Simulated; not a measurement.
# CuEuO2, PBE: a self-consistent calculation at fixed positions

Program: an electronic-structure code (development build), plane waves with its own PAW datasets. The cell is strained, with displaced atoms. It was generated, and needn't be a real material.

## Input

Lengths are in Å, energies in eV and positions fractional. Keys for the starting density, mixing and convergence are left out.

```yaml
crystal:
  lattice:
    - [1.887695, 3.221932, -0.06057]
    - [-1.795301, 3.168588, -0.093523]
    - [0.020856, -2.269627, 5.858264]
  atoms:
    - { symbol: Cu, position: [0.025116, 0.977338, 0.975467] }
    - { symbol: Eu, position: [0.493771, 0.523036, 0.49996] }
    - { symbol: O, position: [0.161108, 0.044011, 0.320577] }
    - { symbol: O, position: [0.890632, 0.89703, 0.69198] }
kpoints:
  mp_grid: { grid: [6, 6, 3], shift: [0.5, 0.5, 0.0] }
magnetization:
  spin_polarized: false
scf:
  occupations: { method: fermi_dirac }
  lower_state_search: "off"
hamiltonian:
  pseudopotentials: { kind: paw }
  xc: pbe
basis:
  ecutwfc: 420
```

## Result

- Free energy: -16523.1158 eV per cell, -4130.7789 eV per atom (its zero depends on the PAW datasets)
- Energy extrapolated to zero smearing: -16522.7429 eV per cell
- Valence electrons: 48
- k-points at the start of the run: 54
- Spin: not polarised

Electrons near each atom are the smooth valence density's integral over a sphere (radii in Å: Cu 1.40, Eu 1.40, O 0.95). The spheres may overlap, only waves up to 11 Å⁻¹ are summed, and the values aren't ionic charges.

| Atom | Electrons |
|---|---|
| Cu 1 | 19.22 |
| Eu 2 | 14.84 |
| O 3 | 5.66 |
| O 4 | 5.79 |

Long-wave Fourier components of the smooth valence density, as its integral over the cell times exp(-iG·r), in electrons:

| h k l | d, Å | Re | Im |
|---|---|---|---|
| 0 0 1 | 5.801 | -1.25 | 2.85 |
| 1 0 0 | 3.172 | 10.7 | -3.73 |
| 1 1 -1 | 3.167 | 12.0 | -0.98 |
| 0 1 0 | 3.077 | 12.9 | 5.02 |
| 1 0 -1 | 3.037 | 27.5 | -4.57 |
| 0 1 -1 | 3.000 | 24.5 | -1.42 |
| 1 1 0 | 2.950 | 26.1 | -1.16 |
| 0 0 2 | 2.901 | 17.0 | 4.86 |
| 1 1 -2 | 2.635 | 14.2 | -5.97 |
| 1 0 1 | 2.584 | 14.3 | 1.83 |
| 0 1 1 | 2.504 | 14.7 | 1.85 |
| 0 1 -2 | 2.383 | -1.60 | -2.92 |
| 1 0 -2 | 2.377 | -3.56 | -5.45 |
| 1 1 1 | 2.297 | -1.87 | 2.63 |

This state isn't known to be the ground state.
